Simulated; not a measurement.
# Cd2Au2S4Cs2, PBE: a self-consistent calculation at fixed positions

Program: an electronic-structure code (development build), plane waves with its own PAW datasets. The cell is strained, with displaced atoms. It was generated, and needn't be a real material.

## Input

Lengths are in Å, energies in eV and positions fractional. Keys for the starting density, mixing and convergence are left out.

```yaml
crystal:
  lattice:
    - [6.536964, 0.039996, 0.093374]
    - [3.225787, -6.902217, 0.071976]
    - [-0.085624, 0.021724, -6.089554]
  atoms:
    - { symbol: Cd, position: [0.737432, 0.02952, 0.502228] }
    - { symbol: Cd, position: [0.248244, 0.008408, 0.546211] }
    - { symbol: Au, position: [0.489747, 0.98819, 0.992658] }
    - { symbol: Au, position: [0.045992, 0.978644, 0.996679] }
    - { symbol: S, position: [0.586596, 0.806106, 0.72971] }
    - { symbol: S, position: [0.879319, 0.233057, 0.734146] }
    - { symbol: S, position: [0.341128, 0.248758, 0.23649] }
    - { symbol: S, position: [0.138128, 0.766203, 0.316879] }
    - { symbol: Cs, position: [0.230189, 0.477224, 0.770501] }
    - { symbol: Cs, position: [0.740766, 0.532334, 0.252754] }
kpoints:
  mp_grid: { grid: [3, 3, 3], shift: [0.5, 0.0, 0.5] }
magnetization:
  spin_polarized: false
scf:
  occupations: { method: fermi_dirac }
  lower_state_search: "off"
hamiltonian:
  pseudopotentials: { kind: paw }
  xc: pbe
basis:
  ecutwfc: 420
```

## Result

- Free energy: -57762.9385 eV per cell, -5776.2939 eV per atom (its zero depends on the PAW datasets)
- Energy extrapolated to zero smearing: -57762.9385 eV per cell
- Valence electrons: 120
- k-points at the start of the run: 14
- Spin: not polarised

Electrons near each atom are the smooth valence density's integral over a sphere (radii in Å: Cd 1.40, Au 1.40, S 1.32, Cs 1.40). The spheres may overlap, only waves up to 11 Å⁻¹ are summed, and the values aren't ionic charges.

| Atom | Electrons |
|---|---|
| Cd 1 | 18.63 |
| Cd 2 | 18.80 |
| Au 3 | 18.26 |
| Au 4 | 17.83 |
| S 5 | 5.84 |
| S 6 | 5.35 |
| S 7 | 5.31 |
| S 8 | 5.27 |
| Cs 9 | 6.70 |
| Cs 10 | 6.69 |

Long-wave Fourier components of the smooth valence density, as its integral over the cell times exp(-iG·r), in electrons:

| h k l | d, Å | Re | Im |
|---|---|---|---|
| 0 1 0 | 6.922 | 59.5 | -0.67 |
| 0 0 1 | 6.088 | -3.49 | 6.73 |
| 1 0 0 | 5.938 | -1.52 | -7.86 |
| 1 1 0 | 5.881 | -1.73 | -5.88 |
| 0 1 -1 | 4.588 | -4.55 | -2.74 |
| 0 1 1 | 4.554 | -0.81 | 12.2 |
| 1 0 -1 | 4.300 | -3.76 | -5.91 |
| 1 1 -1 | 4.292 | -7.01 | -3.52 |
| 1 0 1 | 4.203 | 2.76 | -6.14 |
| 1 1 1 | 4.170 | 1.51 | -5.10 |
| 1 -1 0 | 3.792 | -3.97 | -4.06 |
| 1 2 0 | 3.748 | 5.76 | -3.81 |
| 0 2 0 | 3.461 | 48.7 | 0.24 |
| 2 1 0 | 3.267 | 13.6 | 0.02 |

This state isn't known to be the ground state.
